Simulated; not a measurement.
# Be2Ni2, r2SCAN: a self-consistent calculation at fixed positions

Program: an electronic-structure code (development build), plane waves with its own PAW datasets. The cell is a known structure type with other elements put in, at an estimated volume. It was generated, and needn't be a real material.

## Input

Lengths are in Å, energies in eV and positions fractional. Keys for the starting density, mixing and convergence are left out.

```yaml
crystal:
  lattice:
    - [2.88581438, 0.0, 0.0]
    - [-1.44290669, 2.49918944, 0.0]
    - [0.0, 0.0, 4.686328]
  atoms:
    - { symbol: Be, position: [0.33333, 0.66667, 0.0] }
    - { symbol: Be, position: [0.66666, 0.33333, 0.5] }
    - { symbol: Ni, position: [0.33333, 0.66667, 0.3775] }
    - { symbol: Ni, position: [0.66666, 0.33333, 0.8775] }
kpoints:
  mp_grid: { grid: [7, 7, 4], shift: [0.0, 0.0, 0.5] }
magnetization:
  spin_polarized: false
scf:
  occupations: { method: fermi_dirac }
  lower_state_search: "off"
hamiltonian:
  pseudopotentials: { kind: paw }
  xc: r2scan
basis:
  ecutwfc: 500
```

## Result

- Free energy: -11870.3714 eV per cell, -2967.5929 eV per atom (its zero depends on the PAW datasets)
- Energy extrapolated to zero smearing: -11870.3578 eV per cell
- Valence electrons: 40
- k-points at the start of the run: 16
- Spin: not polarised

Electrons near each atom are the smooth valence density's integral over a sphere (radii in Å: Be 1.31, Ni 1.38). The spheres may overlap, only waves up to 11 Å⁻¹ are summed, and the values aren't ionic charges.

| Atom | Electrons |
|---|---|
| Be 1 | 5.12 |
| Be 2 | 5.12 |
| Ni 3 | 18.42 |
| Ni 4 | 18.42 |

Long-wave Fourier components of the smooth valence density, as its integral over the cell times exp(-iG·r), in electrons:

| h k l | d, Å | Re | Im |
|---|---|---|---|
| 0 1 0 | 2.499 | -12.7 | 0.00 |
| 1 0 0 | 2.499 | -12.7 | 0.00 |
| 1 -1 0 | 2.499 | -12.7 | 0.00 |
| 0 0 2 | 2.343 | 1.34 | 23.7 |
| 1 0 1 | 2.205 | -13.7 | 13.7 |
| 1 0 -1 | 2.205 | 13.7 | 13.7 |
| 0 1 1 | 2.205 | 13.7 | -13.7 |
| 0 1 -1 | 2.205 | -13.7 | -13.7 |
| 1 -1 1 | 2.205 | 13.7 | -13.7 |
| 1 -1 -1 | 2.205 | -13.7 | -13.7 |
| 0 1 2 | 1.709 | -0.24 | -9.12 |
| 0 1 -2 | 1.709 | -0.24 | 9.12 |
| 1 0 2 | 1.709 | -0.24 | -9.12 |
| 1 0 -2 | 1.709 | -0.24 | 9.12 |

This state isn't known to be the ground state.
